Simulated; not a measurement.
# S6P2Tl2, r2SCAN: a self-consistent calculation at fixed positions

Program: an electronic-structure code (development build), plane waves with its own PAW datasets. The cell is strained, with displaced atoms. It was generated, and needn't be a real material.

## Input

Lengths are in Å, energies in eV and positions fractional. Keys for the starting density, mixing and convergence are left out.

```yaml
crystal:
  lattice:
    - [-0.050202, 6.867128, 0.010747]
    - [3.946994, -3.455421, 4.499719]
    - [3.871326, 3.397643, -4.477323]
  atoms:
    - { symbol: S, position: [0.497781, 0.329053, 0.288694] }
    - { symbol: S, position: [0.491669, 0.661616, 0.675134] }
    - { symbol: P, position: [0.329872, 0.326363, 0.680656] }
    - { symbol: P, position: [0.642818, 0.662291, 0.333202] }
    - { symbol: Tl, position: [0.995115, 0.741644, 0.743501] }
    - { symbol: Tl, position: [0.999775, 0.274248, 0.253017] }
    - { symbol: S, position: [0.476964, 0.217298, 0.774788] }
    - { symbol: S, position: [0.986332, 0.192235, 0.767913] }
    - { symbol: S, position: [0.509202, 0.778951, 0.20837] }
    - { symbol: S, position: [0.012266, 0.773538, 0.188957] }
kpoints:
  mp_grid: { grid: [4, 3, 3], shift: [0.0, 0.5, 0.5] }
magnetization:
  spin_polarized: false
scf:
  occupations: { method: fermi_dirac }
  lower_state_search: "off"
hamiltonian:
  pseudopotentials: { kind: paw }
  xc: r2scan
basis:
  ecutwfc: 500
```

## Result

- Free energy: -29873.4748 eV per cell, -2987.3475 eV per atom (its zero depends on the PAW datasets)
- Energy extrapolated to zero smearing: -29873.4748 eV per cell
- Valence electrons: 72
- k-points at the start of the run: 19
- Spin: not polarised

Electrons near each atom are the smooth valence density's integral over a sphere (radii in Å: S 1.32, P 1.39, Tl 1.40). The spheres may overlap, only waves up to 11 Å⁻¹ are summed, and the values aren't ionic charges.

| Atom | Electrons |
|---|---|
| S 1 | 5.58 |
| S 2 | 5.73 |
| P 3 | 5.83 |
| P 4 | 5.78 |
| Tl 5 | 11.15 |
| Tl 6 | 11.13 |
| S 7 | 5.49 |
| S 8 | 5.57 |
| S 9 | 5.37 |
| S 10 | 5.42 |

Long-wave Fourier components of the smooth valence density, as the integral over the cell of the density times exp(-iG·r), in electrons:

| h k l | d, Å | Re | Im |
|---|---|---|---|
| 0 1 0 | 5.915 | -6.38 | 0.14 |
| 0 0 1 | 5.882 | -3.00 | 0.06 |
| 1 0 0 | 5.465 | 7.75 | -0.68 |
| 1 -1 1 | 5.448 | 9.27 | 1.00 |
| 1 -1 0 | 5.197 | 10.1 | -0.05 |
| 1 0 1 | 5.122 | 9.57 | 0.97 |
| 0 1 -1 | 4.494 | 8.72 | -1.55 |
| 0 1 1 | 3.909 | -2.09 | 2.23 |
| 2 -1 1 | 3.433 | 13.3 | 1.70 |
| 1 -2 1 | 3.402 | -1.98 | 0.61 |
| 1 0 -1 | 3.397 | -0.15 | -0.61 |
| 1 1 0 | 3.388 | -0.22 | 0.14 |
| 1 -1 2 | 3.368 | -1.79 | 0.17 |
| 1 -2 0 | 3.199 | -12.6 | -0.51 |

This state isn't known to be the ground state.
